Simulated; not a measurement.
# CoCl2O2H4Ru3LuB2, r2SCAN: a self-consistent calculation at fixed positions

Program: an electronic-structure code (development build), plane waves with its own PAW datasets. The cell is a stack of two films. It was generated, and needn't be a real material.

## Input

Lengths are in Å, energies in eV and positions fractional. Keys for the starting density, mixing and convergence are left out.

```yaml
crystal:
  lattice:
    - [5.68948, 0.028639, -0.089132]
    - [0.139992, -3.360199, 0.028572]
    - [-0.181825, -0.106489, 11.704351]
  atoms:
    - { symbol: Co, position: [0.860206, 0.711587, 0.481226] }
    - { symbol: Cl, position: [0.212515, 0.023362, 0.065165] }
    - { symbol: Cl, position: [0.654498, 0.221741, 0.341866] }
    - { symbol: O, position: [0.107435, 0.672818, 0.340119] }
    - { symbol: O, position: [0.749746, 0.549984, 0.061986] }
    - { symbol: H, position: [0.294086, 0.498084, 0.345209] }
    - { symbol: H, position: [0.15215, 0.837642, 0.279073] }
    - { symbol: H, position: [0.59354, 0.810249, 0.066794] }
    - { symbol: H, position: [0.73251, 0.443013, 0.132709] }
    - { symbol: Ru, position: [0.864841, 0.210657, 0.838456] }
    - { symbol: Ru, position: [0.628874, 0.177688, 0.647264] }
    - { symbol: Ru, position: [0.365148, 0.205636, 0.853942] }
    - { symbol: Lu, position: [0.125957, 0.761855, 0.644522] }
    - { symbol: B, position: [0.624147, 0.719076, 0.770536] }
    - { symbol: B, position: [0.124429, 0.676241, 0.916672] }
kpoints:
  mp_grid: { grid: [3, 5, 2], shift: [0.0, 0.0, 0.0] }
magnetization:
  spin_polarized: false
scf:
  occupations: { method: fermi_dirac }
  lower_state_search: "off"
hamiltonian:
  pseudopotentials: { kind: paw }
  xc: r2scan
basis:
  ecutwfc: 500
```

## Result

- Free energy: -41223.7851 eV per cell, -2748.2523 eV per atom (its zero depends on the PAW datasets)
- Energy extrapolated to zero smearing: -41223.6071 eV per cell
- Valence electrons: 126
- k-points at the start of the run: 16
- Spin: not polarised

Electrons near each atom are the smooth valence density's integral over a sphere (radii in Å: Co 1.39, Cl 1.28, O 0.95, H 0.66, Ru 1.40, Lu 1.40, B 1.15). The spheres may overlap, only waves up to 11 Å⁻¹ are summed, and the values aren't ionic charges.

| Atom | Electrons |
|---|---|
| Co 1 | 16.26 |
| Cl 2 | 6.17 |
| Cl 3 | 6.17 |
| O 4 | 5.86 |
| O 5 | 5.85 |
| H 6 | 0.63 |
| H 7 | 1.11 |
| H 8 | 0.60 |
| H 9 | 1.23 |
| Ru 10 | 15.07 |
| Ru 11 | 15.04 |
| Ru 12 | 15.00 |
| Lu 13 | 22.84 |
| B 14 | 2.77 |
| B 15 | 2.50 |

Long-wave Fourier components of the smooth valence density, as its integral over the cell times exp(-iG·r), in electrons:

| h k l | d, Å | Re | Im |
|---|---|---|---|
| 0 0 1 | 11.699 | -14.7 | 40.7 |
| 0 0 2 | 5.849 | -2.55 | -0.86 |
| 1 0 0 | 5.684 | 17.7 | 7.48 |
| 1 0 -1 | 5.178 | -17.8 | -10.7 |
| 1 0 1 | 5.049 | -8.15 | -7.27 |
| 1 0 -2 | 4.143 | 13.0 | 11.9 |
| 1 0 2 | 4.013 | 2.62 | 6.80 |
| 0 0 3 | 3.900 | 6.31 | 1.57 |
| 0 1 0 | 3.360 | 4.58 | 6.09 |
| 1 0 -3 | 3.264 | -13.4 | -15.0 |
| 0 1 1 | 3.245 | 12.3 | -16.2 |
| 0 1 -1 | 3.214 | -7.99 | -37.7 |
| 1 0 3 | 3.169 | 10.0 | -15.3 |
| 1 1 0 | 2.941 | 7.09 | 24.0 |

This state isn't known to be the ground state.
